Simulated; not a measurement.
# LuTiN3, PBE0: a self-consistent calculation at fixed positions

Program: an electronic-structure code (development build), plane waves with its own PAW datasets. The cell is a known structure type with other elements put in, at an estimated volume. It was generated, and needn't be a real material.

## Input

Lengths are in Å, energies in eV and positions fractional. Keys for the starting density, mixing and convergence are left out.

```yaml
crystal:
  lattice:
    - [3.82530633, 0.0, 0.0]
    - [0.01028463, 3.82529628, 0.0]
    - [0.01028463, 0.01025649, 3.82527719]
  atoms:
    - { symbol: Lu, position: [0.0, 0.0, 0.0] }
    - { symbol: Ti, position: [0.4864, 0.4864, 0.4864], spin: 1.0 }
    - { symbol: "N", position: [0.5093, 0.5093, 0.0181] }
    - { symbol: "N", position: [0.0181, 0.5093, 0.5093] }
    - { symbol: "N", position: [0.5093, 0.0181, 0.5093] }
kpoints:
  mp_grid: { grid: [5, 5, 5], shift: [0, 0, 0] }
magnetization:
  spin_polarized: true
scf:
  occupations: { method: fermi_dirac }
hamiltonian:
  pseudopotentials: { kind: paw }
  xc: pbe0
basis:
  ecutwfc: 420
```

## Result

- Free energy: -18383.0882 eV per cell, -3676.6176 eV per atom (its zero depends on the PAW datasets)
- Energy extrapolated to zero smearing: -18383.0837 eV per cell
- Valence electrons: 52
- k-points at the start of the run: 19
- Spin: collinear
- Total spin moment of the cell: about 2.0 μB

Electrons near each atom are the smooth valence density's integral over a sphere (radii in Å: Lu 1.40, Ti 1.40, N 1.02). The spheres may overlap, only waves up to 11 Å⁻¹ are summed, and the values aren't ionic charges. The spin moments are the program's own, from other spheres that don't overlap.

| Atom | Electrons | Spin moment, μB |
|---|---|---|
| Lu 1 | 22.62 | -0.02 |
| Ti 2 | 13.05 | -0.07 |
| N 3 | 4.94 | 0.53 |
| N 4 | 4.94 | 0.53 |
| N 5 | 4.91 | 0.63 |

Long-wave Fourier components of the smooth valence density, as its integral over the cell times exp(-iG·r), in electrons:

| h k l | d, Å | Re | Im |
|---|---|---|---|
| 0 1 0 | 3.825 | 6.62 | -0.72 |
| 1 0 0 | 3.825 | 6.74 | -0.73 |
| 0 0 1 | 3.825 | 6.74 | -0.73 |
| 1 1 0 | 2.708 | 19.6 | 1.88 |
| 0 1 1 | 2.708 | 19.6 | 1.88 |
| 1 0 1 | 2.708 | 19.6 | 1.88 |
| 1 -1 0 | 2.701 | 19.6 | 0.00 |
| 0 1 -1 | 2.701 | 19.6 | 0.00 |
| 1 0 -1 | 2.701 | 19.6 | 0.00 |
| 1 1 1 | 2.215 | 15.8 | -3.12 |
| 1 -1 -1 | 2.207 | 15.7 | 1.04 |
| 1 1 -1 | 2.207 | 15.7 | -1.04 |
| 1 -1 1 | 2.207 | 15.7 | -1.04 |
| 0 2 0 | 1.913 | 22.1 | -0.16 |

This state isn't known to be the ground state. A hybrid can settle in a wrong state on a partly filled d or f shell, so these values are doubtful.
